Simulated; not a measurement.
# Na4Mg2Pb2, PBEsol with spin-orbit coupling: a self-consistent calculation at fixed positions

Program: an electronic-structure code (development build), plane waves with its own PAW datasets. The cell is strained, with displaced atoms. It was generated, and needn't be a real material.

## Input

Lengths are in Å, energies in eV and positions fractional. Keys for the starting density, mixing and convergence are left out.

```yaml
crystal:
  lattice:
    - [5.160432, -0.050515, -0.11463]
    - [-2.623963, 4.507858, -0.008491]
    - [-0.228161, -0.151244, 9.988959]
  atoms:
    - { symbol: Na, position: [0.315549, 0.680633, 0.586843] }
    - { symbol: Na, position: [0.69004, 0.335045, 0.051935] }
    - { symbol: Na, position: [0.327242, 0.650331, 0.912779] }
    - { symbol: Na, position: [0.597174, 0.286587, 0.389322] }
    - { symbol: Mg, position: [0.045437, 0.035621, 0.226463] }
    - { symbol: Mg, position: [0.043923, 0.966277, 0.757754] }
    - { symbol: Pb, position: [0.308291, 0.660774, 0.212256] }
    - { symbol: Pb, position: [0.668536, 0.332579, 0.744341] }
kpoints:
  mp_grid: { grid: [4, 4, 2], shift: [0.0, 0.0, 0.5] }
magnetization:
  noncollinear: true
  spin_orbit: true
scf:
  occupations: { method: fermi_dirac }
hamiltonian:
  pseudopotentials: { kind: paw_fr }
  xc: pbesol
basis:
  ecutwfc: 420
```

## Result

- Free energy: -33313.8034 eV per cell, -4164.2254 eV per atom (its zero depends on the PAW datasets)
- Energy extrapolated to zero smearing: -33313.7781 eV per cell
- Valence electrons: 84
- k-points at the start of the run: 16
- Spin: spinor wavefunctions, with every site's spin moment under 0.01 μB

Electrons near each atom are the smooth valence density's integral over a sphere (radii in Å: Na 1.40, Mg 1.40, Pb 1.40). The spheres may overlap, only waves up to 11 Å⁻¹ are summed, and the values aren't ionic charges.

| Atom | Electrons |
|---|---|
| Na 1 | 8.24 |
| Na 2 | 8.29 |
| Na 3 | 8.31 |
| Na 4 | 8.25 |
| Mg 5 | 8.83 |
| Mg 6 | 8.84 |
| Pb 7 | 12.20 |
| Pb 8 | 12.21 |

Long-wave Fourier components of the smooth valence density, as its integral over the cell times exp(-iG·r), in electrons:

| h k l | d, Å | Re | Im |
|---|---|---|---|
| 0 0 1 | 9.978 | 6.05 | 1.13 |
| 0 0 2 | 4.989 | -22.6 | -4.51 |
| 1 -1 0 | 4.509 | -12.1 | -5.53 |
| 0 1 0 | 4.480 | -7.95 | -1.22 |
| 1 0 0 | 4.430 | -8.61 | -7.43 |
| 1 -1 -1 | 4.147 | -7.43 | 3.76 |
| 0 1 -1 | 4.135 | -2.96 | 2.27 |
| 1 0 -1 | 4.132 | 8.36 | 0.44 |
| 1 -1 1 | 4.072 | 6.23 | 1.36 |
| 0 1 1 | 4.042 | -2.89 | -0.33 |
| 1 0 1 | 3.970 | -3.01 | 0.71 |
| 1 0 -2 | 3.405 | -9.20 | 7.99 |
| 1 -1 -2 | 3.387 | -17.0 | 2.37 |
| 0 1 -2 | 3.385 | -18.0 | -0.02 |

This state isn't known to be the ground state.
